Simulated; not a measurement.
# Mg4InZn7, PBEsol: a self-consistent calculation at fixed positions

Program: an electronic-structure code (development build), plane waves with its own PAW datasets. The cell is a crystal's, with a point defect. It was generated, and needn't be a real material.

## Input

Lengths are in Å, energies in eV and positions fractional. Keys for the starting density, mixing and convergence are left out.

```yaml
crystal:
  lattice:
    - [2.579205, 4.469958, 0.016934]
    - [-2.560841, 4.459356, 0.029043]
    - [-0.019939, 0.043709, 8.606456]
  atoms:
    - { symbol: Mg, position: [0.356617, 0.268272, 0.085368] }
    - { symbol: Mg, position: [0.680939, 0.691171, 0.584848] }
    - { symbol: Mg, position: [0.361803, 0.313216, 0.451686] }
    - { symbol: Mg, position: [0.696283, 0.665156, 0.925475] }
    - { symbol: In, position: [0.048814, 0.914651, 0.014718] }
    - { symbol: Zn, position: [0.020347, 0.966038, 0.47104] }
    - { symbol: Zn, position: [0.405146, 0.846948, 0.270931] }
    - { symbol: Zn, position: [0.119569, 0.205891, 0.724125] }
    - { symbol: Zn, position: [0.802948, 0.341947, 0.262978] }
    - { symbol: Zn, position: [0.719864, 0.14782, 0.739614] }
    - { symbol: Zn, position: [0.885675, 0.768052, 0.245024] }
    - { symbol: Zn, position: [0.213147, 0.654859, 0.758906] }
kpoints:
  mp_grid: { grid: [4, 4, 2], shift: [0.0, 0.0, 0.5] }
magnetization:
  spin_polarized: false
scf:
  occupations: { method: fermi_dirac }
  lower_state_search: "off"
hamiltonian:
  pseudopotentials: { kind: paw }
  xc: pbesol
basis:
  ecutwfc: 420
```

## Result

- Free energy: -36139.5385 eV per cell, -3011.6282 eV per atom (its zero depends on the PAW datasets)
- Energy extrapolated to zero smearing: -36139.4902 eV per cell
- Valence electrons: 137
- k-points at the start of the run: 16
- Spin: not polarised

Electrons near each atom are the smooth valence density's integral over a sphere (radii in Å: Mg 1.40, In 1.40, Zn 1.40). The spheres may overlap, only waves up to 11 Å⁻¹ are summed, and the values aren't ionic charges.

| Atom | Electrons |
|---|---|
| Mg 1 | 8.96 |
| Mg 2 | 8.97 |
| Mg 3 | 8.93 |
| Mg 4 | 8.93 |
| In 5 | 11.79 |
| Zn 6 | 11.47 |
| Zn 7 | 11.56 |
| Zn 8 | 11.51 |
| Zn 9 | 11.45 |
| Zn 10 | 11.51 |
| Zn 11 | 11.63 |
| Zn 12 | 11.47 |

Long-wave Fourier components of the smooth valence density, as its integral over the cell times exp(-iG·r), in electrons:

| h k l | d, Å | Re | Im |
|---|---|---|---|
| 0 0 1 | 8.606 | -3.87 | -1.81 |
| 1 1 0 | 4.465 | 8.29 | 0.23 |
| 1 0 0 | 4.463 | 13.0 | 1.94 |
| 0 1 0 | 4.447 | 11.5 | 6.58 |
| 0 0 2 | 4.303 | -20.2 | -1.13 |
| 1 1 1 | 3.980 | -5.60 | 6.97 |
| 0 1 1 | 3.965 | 4.34 | 2.32 |
| 1 0 1 | 3.963 | 4.68 | 2.90 |
| 1 0 -1 | 3.960 | -3.19 | -4.10 |
| 1 1 -1 | 3.946 | 2.35 | -2.30 |
| 0 1 -1 | 3.936 | -7.63 | 7.75 |
| 1 1 2 | 3.114 | -0.51 | 14.2 |
| 0 1 2 | 3.107 | -1.15 | 1.78 |
| 1 0 2 | 3.099 | -3.29 | -6.63 |

This state isn't known to be the ground state.
